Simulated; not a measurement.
# Sn2Ti6, r2SCAN: a self-consistent calculation at fixed positions

Program: an electronic-structure code (development build), plane waves with its own PAW datasets. The cell is a known structure type with other elements put in, at an estimated volume. It was generated, and needn't be a real material.

## Input

Lengths are in Å, energies in eV and positions fractional. Keys for the starting density, mixing and convergence are left out.

```yaml
crystal:
  lattice:
    - [5.159514, 0.0, 0.0]
    - [0.0, 5.159514, 0.0]
    - [0.0, 0.0, 5.159514]
  atoms:
    - { symbol: Sn, position: [0.0, 0.0, 0.0] }
    - { symbol: Sn, position: [0.5, 0.5, 0.5] }
    - { symbol: Ti, position: [0.25, 0.0, 0.5] }
    - { symbol: Ti, position: [0.5, 0.75, 0.0] }
    - { symbol: Ti, position: [0.75, 0.0, 0.5] }
    - { symbol: Ti, position: [0.5, 0.25, 0.0] }
    - { symbol: Ti, position: [0.0, 0.5, 0.75] }
    - { symbol: Ti, position: [0.0, 0.5, 0.25] }
kpoints:
  mp_grid: { grid: [4, 4, 4], shift: [0.5, 0.5, 0.5] }
magnetization:
  spin_polarized: false
scf:
  occupations: { method: fermi_dirac }
  lower_state_search: "off"
hamiltonian:
  pseudopotentials: { kind: paw }
  xc: r2scan
basis:
  ecutwfc: 500
```

## Result

- Free energy: -27106.1881 eV per cell, -3388.2735 eV per atom (its zero depends on the PAW datasets)
- Energy extrapolated to zero smearing: -27106.0080 eV per cell
- Valence electrons: 100
- k-points at the start of the run: 4
- Spin: not polarised

Electrons near each atom are the smooth valence density's integral over a sphere (radii in Å: Sn 1.40, Ti 1.40). The spheres may overlap, only waves up to 11 Å⁻¹ are summed, and the values aren't ionic charges.

| Atom | Electrons |
|---|---|
| Sn 1 | 12.66 |
| Sn 2 | 12.66 |
| Ti 3 | 10.98 |
| Ti 4 | 10.98 |
| Ti 5 | 10.98 |
| Ti 6 | 10.98 |
| Ti 7 | 10.98 |
| Ti 8 | 10.98 |

Long-wave Fourier components of the smooth valence density, as the integral over the cell of the density times exp(-iG·r), in electrons:

| h k l | d, Å | Re | Im |
|---|---|---|---|
| 0 1 1 | 3.648 | 2.18 | 0.00 |
| 0 1 -1 | 3.648 | 2.18 | 0.00 |
| 1 0 1 | 3.648 | 2.18 | 0.00 |
| 1 0 -1 | 3.648 | 2.18 | 0.00 |
| 1 1 0 | 3.648 | 2.18 | 0.00 |
| 1 -1 0 | 3.648 | 2.18 | 0.00 |
| 0 0 2 | 2.580 | 27.1 | 0.00 |
| 0 2 0 | 2.580 | 27.1 | 0.00 |
| 2 0 0 | 2.580 | 27.1 | 0.00 |
| 0 1 2 | 2.307 | 22.6 | 0.00 |
| 0 1 -2 | 2.307 | 22.6 | 0.00 |
| 0 2 1 | 2.307 | -22.6 | 0.00 |
| 0 2 -1 | 2.307 | -22.6 | 0.00 |
| 1 0 2 | 2.307 | -22.6 | 0.00 |

This state isn't known to be the ground state.
